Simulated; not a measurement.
# Cd4Au4Pr4, BLYP: a self-consistent calculation at fixed positions

Program: an electronic-structure code (development build), plane waves with its own PAW datasets. The cell is a known structure type with other elements put in, at an estimated volume. It was generated, and needn't be a real material.

## Input

Lengths are in Å, energies in eV and positions fractional. Keys for the starting density, mixing and convergence are left out.

```yaml
crystal:
  lattice:
    - [7.42229784, 0.0, 0.0]
    - [0.0, 4.42851361, 0.0]
    - [0.0, 0.0, 8.63510526]
  atoms:
    - { symbol: Cd, position: [0.1453, 0.25, 0.062] }
    - { symbol: Cd, position: [0.3547, 0.75, 0.562] }
    - { symbol: Cd, position: [0.6453, 0.25, 0.438] }
    - { symbol: Cd, position: [0.8547, 0.75, 0.938] }
    - { symbol: Au, position: [0.26111, 0.25, 0.37497] }
    - { symbol: Au, position: [0.23889, 0.75, 0.87497] }
    - { symbol: Au, position: [0.76111, 0.25, 0.12503] }
    - { symbol: Au, position: [0.73889, 0.75, 0.62503] }
    - { symbol: Pr, position: [0.03654, 0.25, 0.68344] }
    - { symbol: Pr, position: [0.46346, 0.75, 0.18344] }
    - { symbol: Pr, position: [0.53654, 0.25, 0.81656] }
    - { symbol: Pr, position: [0.96346, 0.75, 0.31656] }
kpoints:
  mp_grid: { grid: [3, 4, 2], shift: [0.5, 0.0, 0.5] }
magnetization:
  spin_polarized: false
scf:
  occupations: { method: fermi_dirac }
  lower_state_search: "off"
hamiltonian:
  pseudopotentials: { kind: paw }
  xc: blyp
basis:
  ecutwfc: 420
```

## Result

- Free energy: -113605.8886 eV per cell, -9467.1574 eV per atom (its zero depends on the PAW datasets)
- Energy extrapolated to zero smearing: -113604.9405 eV per cell
- Valence electrons: 208
- k-points at the start of the run: 6
- Spin: not polarised

Electrons near each atom are the smooth valence density's integral over a sphere (radii in Å: Cd 1.40, Au 1.40, Pr 1.40). The spheres may overlap, only waves up to 11 Å⁻¹ are summed, and the values aren't ionic charges.

| Atom | Electrons |
|---|---|
| Cd 1 | 18.89 |
| Cd 2 | 18.89 |
| Cd 3 | 18.89 |
| Cd 4 | 18.89 |
| Au 5 | 17.97 |
| Au 6 | 17.97 |
| Au 7 | 17.97 |
| Au 8 | 17.97 |
| Pr 9 | 10.44 |
| Pr 10 | 10.44 |
| Pr 11 | 10.44 |
| Pr 12 | 10.44 |

Long-wave Fourier components of the smooth valence density, as the integral over the cell of the density times exp(-iG·r), in electrons:

| h k l | d, Å | Re | Im |
|---|---|---|---|
| 1 0 1 | 5.629 | 27.5 | 0.00 |
| 1 0 -1 | 5.629 | 27.5 | 0.00 |
| 0 0 2 | 4.318 | 24.0 | 0.00 |
| 0 1 1 | 3.941 | -36.2 | 0.00 |
| 0 1 -1 | 3.941 | 36.2 | 0.00 |
| 1 0 2 | 3.732 | 16.3 | 0.00 |
| 1 0 -2 | 3.732 | -16.3 | 0.00 |
| 2 0 0 | 3.711 | -44.0 | 0.00 |
| 1 1 1 | 3.480 | -3.57 | 0.00 |
| 1 1 -1 | 3.480 | -3.57 | 0.00 |
| 1 -1 1 | 3.480 | 3.57 | 0.00 |
| 1 -1 -1 | 3.480 | 3.57 | 0.00 |
| 2 0 1 | 3.410 | -5.63 | 0.00 |
| 2 0 -1 | 3.410 | 5.63 | 0.00 |

This state isn't known to be the ground state. Spin polarisation was switched off, and a magnetic state may lie much lower.
